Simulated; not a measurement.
# Cd2O7C4, PBE: a self-consistent calculation at fixed positions

Program: an electronic-structure code (development build), plane waves with its own PAW datasets. The cell is a crystal's, with a point defect. It was generated, and needn't be a real material.

## Input

Lengths are in Å, energies in eV and positions fractional. Keys for the starting density, mixing and convergence are left out.

```yaml
crystal:
  lattice:
    - [5.825783, 0.194587, -0.005711]
    - [0.175416, 5.265809, -0.020024]
    - [-2.364201, -0.099127, 5.166361]
  atoms:
    - { symbol: Cd, position: [0.008709, 0.999308, 0.997187] }
    - { symbol: Cd, position: [0.500364, 0.494198, 0.500581] }
    - { symbol: O, position: [0.889762, 0.231284, 0.264682] }
    - { symbol: O, position: [0.111136, 0.772701, 0.737722] }
    - { symbol: O, position: [0.388441, 0.261966, 0.758457] }
    - { symbol: O, position: [0.808422, 0.195397, 0.609155] }
    - { symbol: O, position: [0.680601, 0.680288, 0.896211] }
    - { symbol: O, position: [0.180107, 0.807302, 0.388518] }
    - { symbol: O, position: [0.315706, 0.300819, 0.107963] }
    - { symbol: C, position: [0.921058, 0.12036, 0.462852] }
    - { symbol: C, position: [0.580869, 0.614862, 0.047481] }
    - { symbol: C, position: [0.087881, 0.875761, 0.542263] }
    - { symbol: C, position: [0.407962, 0.385613, 0.958991] }
kpoints:
  mp_grid: { grid: [4, 4, 4], shift: [0.0, 0.0, 0.0] }
magnetization:
  spin_polarized: false
scf:
  occupations: { method: fermi_dirac }
  lower_state_search: "off"
hamiltonian:
  pseudopotentials: { kind: paw }
  xc: pbe
basis:
  ecutwfc: 420
```

## Result

- Free energy: -21478.5254 eV per cell, -1652.1943 eV per atom (its zero depends on the PAW datasets)
- Energy extrapolated to zero smearing: -21478.5239 eV per cell
- Valence electrons: 98
- k-points at the start of the run: 36
- Spin: not polarised

Electrons near each atom are the smooth valence density's integral over a sphere (radii in Å: Cd 1.40, O 0.95, C 1.06). The spheres may overlap, only waves up to 11 Å⁻¹ are summed, and the values aren't ionic charges.

| Atom | Electrons |
|---|---|
| Cd 1 | 18.75 |
| Cd 2 | 18.72 |
| O 3 | 6.00 |
| O 4 | 6.07 |
| O 5 | 5.95 |
| O 6 | 5.94 |
| O 7 | 5.87 |
| O 8 | 6.02 |
| O 9 | 5.93 |
| C 10 | 5.64 |
| C 11 | 4.43 |
| C 12 | 5.98 |
| C 13 | 5.50 |

Long-wave Fourier components of the smooth valence density, as its integral over the cell times exp(-iG·r), in electrons:

| h k l | d, Å | Re | Im |
|---|---|---|---|
| 1 0 0 | 5.288 | 3.86 | -4.62 |
| 0 1 0 | 5.257 | 0.44 | -6.14 |
| 0 0 1 | 5.164 | -0.44 | 5.47 |
| 1 0 -1 | 4.835 | 16.1 | 2.50 |
| 1 1 0 | 3.840 | 44.9 | 3.28 |
| 0 1 -1 | 3.698 | 21.6 | 0.59 |
| 0 1 1 | 3.670 | 12.9 | 0.27 |
| 1 1 -1 | 3.669 | -9.22 | 0.51 |
| 1 -1 0 | 3.626 | 37.3 | -5.60 |
| 1 -1 -1 | 3.457 | 8.28 | -3.64 |
| 1 0 1 | 3.105 | 13.2 | -4.34 |
| 2 0 -1 | 2.892 | -4.15 | -1.55 |
| 1 0 -2 | 2.831 | -3.03 | 1.38 |
| 1 1 1 | 2.708 | -20.4 | -3.01 |

This state isn't known to be the ground state.
